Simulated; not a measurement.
# RuC3O3, a composed functional: a self-consistent calculation at fixed positions

Program: an electronic-structure code (development build), plane waves with its own PAW datasets. The system is an isolated atom, molecule or cluster in a periodic box.

## Input

Lengths are in Å, energies in eV and positions fractional. Keys for the starting density, mixing and convergence are left out.

```yaml
crystal:
  lattice:
    - [15.146853, 0.0, 0.0]
    - [0.0, 13.456867, 0.0]
    - [0.0, 0.0, 16.179167]
  atoms:
    - { symbol: Ru, position: [0.422121713, 0.569108343, 0.524771019] }
    - { symbol: C, position: [0.383352242, 0.465529838, 0.613221612] }
    - { symbol: O, position: [0.36144734, 0.406839853, 0.661614854] }
    - { symbol: C, position: [0.416365139, 0.48413694, 0.403493899] }
    - { symbol: O, position: [0.410644977, 0.445125641, 0.338385146] }
    - { symbol: C, position: [0.563004638, 0.581418127, 0.530672666] }
    - { symbol: O, position: [0.63855266, 0.593160147, 0.54862909] }
kpoints:
  mp_grid: { grid: [1, 1, 1], shift: [0, 0, 0] }
magnetization:
  spin_polarized: false
scf:
  occupations: { method: fermi_dirac, width: 0.0115 }
hamiltonian:
  pseudopotentials: { kind: paw }
  xc:
    exchange: pbe
    correlation: pbe
    exx: { coeff: 0.404, omega: 0.128 }
basis:
  ecutwfc: 420
```

## Result

- Free energy: -8327.7245 eV per cell, -1189.6749 eV per atom (its zero depends on the PAW datasets)
- Valence electrons: 46
- k-points at the start of the run: 1
- Spin: not polarised

Electrons near each atom are the smooth valence density's integral over a sphere (radii in Å: Ru 1.40, C 1.06, O 0.95). The spheres may overlap, only waves up to 11 Å⁻¹ are summed, and the values aren't ionic charges.

| Atom | Electrons |
|---|---|
| Ru 1 | 14.97 |
| C 2 | 4.70 |
| O 3 | 5.99 |
| C 4 | 4.49 |
| O 5 | 5.94 |
| C 6 | 4.50 |
| O 7 | 5.93 |

Long-wave Fourier components of the smooth valence density, as its integral over the cell times exp(-iG·r), in electrons:

| h k l | d, Å | Re | Im |
|---|---|---|---|
| 0 0 1 | 16.179 | -37.4 | 5.33 |
| 1 0 0 | 15.147 | -36.3 | -13.5 |
| 0 1 0 | 13.457 | -40.5 | 5.12 |
| 1 0 1 | 11.057 | 31.0 | 5.94 |
| 1 0 -1 | 11.057 | 28.5 | 11.7 |
| 0 1 1 | 10.346 | 32.0 | -11.5 |
| 0 1 -1 | 10.346 | 33.7 | -3.49 |
| 1 1 0 | 10.060 | 27.5 | 7.75 |
| 1 -1 0 | 10.060 | 36.6 | 17.1 |
| 1 1 1 | 8.543 | -23.4 | -1.77 |
| 1 1 -1 | 8.543 | -24.1 | -2.08 |
| 1 -1 1 | 8.543 | -30.9 | -10.7 |
| 1 -1 -1 | 8.543 | -26.8 | -18.5 |
| 0 0 2 | 8.090 | 18.8 | -9.44 |

This state isn't known to be the ground state.
